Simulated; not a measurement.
# Cl2Bi2O2, r2SCAN with spin-orbit coupling: a self-consistent calculation at fixed positions

Program: an electronic-structure code (development build), plane waves with its own PAW datasets. The cell is a crystal's, with a point defect. It was generated, and needn't be a real material. It carries a charge of -2 e.

## Input

Lengths are in Å, energies in eV and positions fractional. Keys for the starting density, mixing and convergence are left out.

```yaml
crystal:
  lattice:
    - [3.926216, -9.5e-05, -0.000967]
    - [-9.5e-05, 3.972988, 0.036856]
    - [-0.001832, 0.069828, 7.224508]
  atoms:
    - { symbol: Cl, position: [0.000861, 0.488202, 0.195388] }
    - { symbol: Bi, position: [0.502794, 0.027564, 0.843782] }
    - { symbol: O, position: [0.992516, 0.974097, 0.996757] }
    - { symbol: O, position: [0.497551, 0.489724, 0.996847] }
    - { symbol: Cl, position: [0.990786, 0.476305, 0.655173] }
    - { symbol: Bi, position: [0.478663, 0.042067, 0.34958] }
kpoints:
  mp_grid: { grid: [5, 5, 3], shift: [0.0, 0.0, 0.5] }
magnetization:
  noncollinear: true
  spin_orbit: true
scf:
  occupations: { method: gaussian, width: 0.0803 }
hamiltonian:
  pseudopotentials: { kind: paw_fr }
  xc: r2scan
total_charge: -2
basis:
  ecutwfc: 500
```

## Result

- Free energy: -28035.7541 eV per cell, -4672.6257 eV per atom (its zero depends on the PAW datasets)
- Energy extrapolated to zero smearing: -28035.7539 eV per cell
- Valence electrons: 58
- k-points at the start of the run: 38
- Spin: spinor wavefunctions, with every site's spin moment under 0.01 μB

Electrons near each atom are the smooth valence density's integral over a sphere (radii in Å: Cl 1.28, Bi 1.40, O 0.95). The spheres may overlap, only waves up to 11 Å⁻¹ are summed, and the values aren't ionic charges.

| Atom | Electrons |
|---|---|
| Cl 1 | 6.31 |
| Bi 2 | 12.95 |
| O 3 | 5.68 |
| O 4 | 5.68 |
| Cl 5 | 6.38 |
| Bi 6 | 12.98 |

Long-wave Fourier components of the smooth valence density, as the integral over the cell of the density times exp(-iG·r), in electrons:

| h k l | d, Å | Re | Im |
|---|---|---|---|
| 0 0 1 | 7.223 | 9.78 | -0.26 |
| 0 1 0 | 3.972 | 10.0 | -4.93 |
| 1 0 0 | 3.926 | -10.4 | -0.76 |
| 0 0 2 | 3.612 | -1.57 | 11.1 |
| 0 1 1 | 3.509 | 0.18 | 2.08 |
| 0 1 -1 | 3.453 | 1.03 | 0.52 |
| 1 0 -1 | 3.450 | 0.73 | 1.48 |
| 1 0 1 | 3.449 | -1.92 | 0.15 |
| 1 -1 0 | 2.792 | -11.8 | -4.12 |
| 1 1 0 | 2.792 | -12.3 | 2.66 |
| 0 1 2 | 2.698 | 0.70 | 19.0 |
| 1 0 -2 | 2.659 | 0.62 | 17.5 |
| 1 0 2 | 2.658 | 2.43 | -16.9 |
| 0 1 -2 | 2.647 | -3.68 | -15.2 |

This state isn't known to be the ground state.
